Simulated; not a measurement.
# Mn2K2P2, PBE: a self-consistent calculation at fixed positions

Program: an electronic-structure code (development build), plane waves with its own PAW datasets. The cell matches entry 9008331 of the Crystallography Open Database, at 1.034 times its volume per atom.

## Input

Lengths are in Å, energies in eV and positions fractional. Keys for the starting density, mixing and convergence are left out.

```yaml
crystal:
  lattice:
    - [4.322406, 0.0, 0.0]
    - [0.0, 4.322406, 0.0]
    - [0.0, 0.0, 7.753031]
  atoms:
    - { symbol: Mn, position: [0.0, 0.0, 0.0] }
    - { symbol: Mn, position: [0.5, 0.5, 0.0] }
    - { symbol: K, position: [0.5, 0.0, 0.644] }
    - { symbol: K, position: [0.0, 0.5, 0.356] }
    - { symbol: P, position: [0.5, 0.0, 0.188] }
    - { symbol: P, position: [0.0, 0.5, 0.812] }
kpoints:
  mp_grid: { grid: [4, 4, 3], shift: [0.5, 0.5, 0.5] }
magnetization:
  spin_polarized: false
scf:
  occupations: { method: gaussian, width: 0.2409 }
  lower_state_search: "off"
hamiltonian:
  pseudopotentials: { kind: paw }
  xc: pbe
basis:
  ecutwfc: 420
```

## Result

- Free energy: -12383.9571 eV per cell, -2063.9928 eV per atom (its zero depends on the PAW datasets)
- Energy extrapolated to zero smearing: -12383.8081 eV per cell
- Valence electrons: 58
- k-points at the start of the run: 6
- Spin: not polarised

Electrons near each atom are the smooth valence density's integral over a sphere (radii in Å: Mn 1.40, K 1.40, P 1.39). The spheres may overlap, only waves up to 11 Å⁻¹ are summed, and the values aren't ionic charges.

| Atom | Electrons |
|---|---|
| Mn 1 | 14.15 |
| Mn 2 | 14.15 |
| K 3 | 7.86 |
| K 4 | 7.86 |
| P 5 | 4.37 |
| P 6 | 4.37 |

Long-wave Fourier components of the smooth valence density, as its integral over the cell times exp(-iG·r), in electrons:

| h k l | d, Å | Re | Im |
|---|---|---|---|
| 0 0 1 | 7.753 | 21.7 | 0.00 |
| 0 0 2 | 3.877 | 16.6 | 0.00 |
| 0 1 1 | 3.775 | 0.00 | 4.47 |
| 0 1 -1 | 3.775 | 0.00 | -4.47 |
| 1 0 1 | 3.775 | 0.00 | -4.47 |
| 1 0 -1 | 3.775 | 0.00 | 4.47 |
| 1 1 0 | 3.056 | 6.94 | 0.00 |
| 1 -1 0 | 3.056 | 6.94 | 0.00 |
| 0 1 2 | 2.886 | 0.00 | -11.6 |
| 0 1 -2 | 2.886 | 0.00 | 11.6 |
| 1 0 2 | 2.886 | 0.00 | 11.6 |
| 1 0 -2 | 2.886 | 0.00 | -11.6 |
| 1 1 1 | 2.843 | 24.9 | 0.00 |
| 1 1 -1 | 2.843 | 24.9 | 0.00 |

This state isn't known to be the ground state.
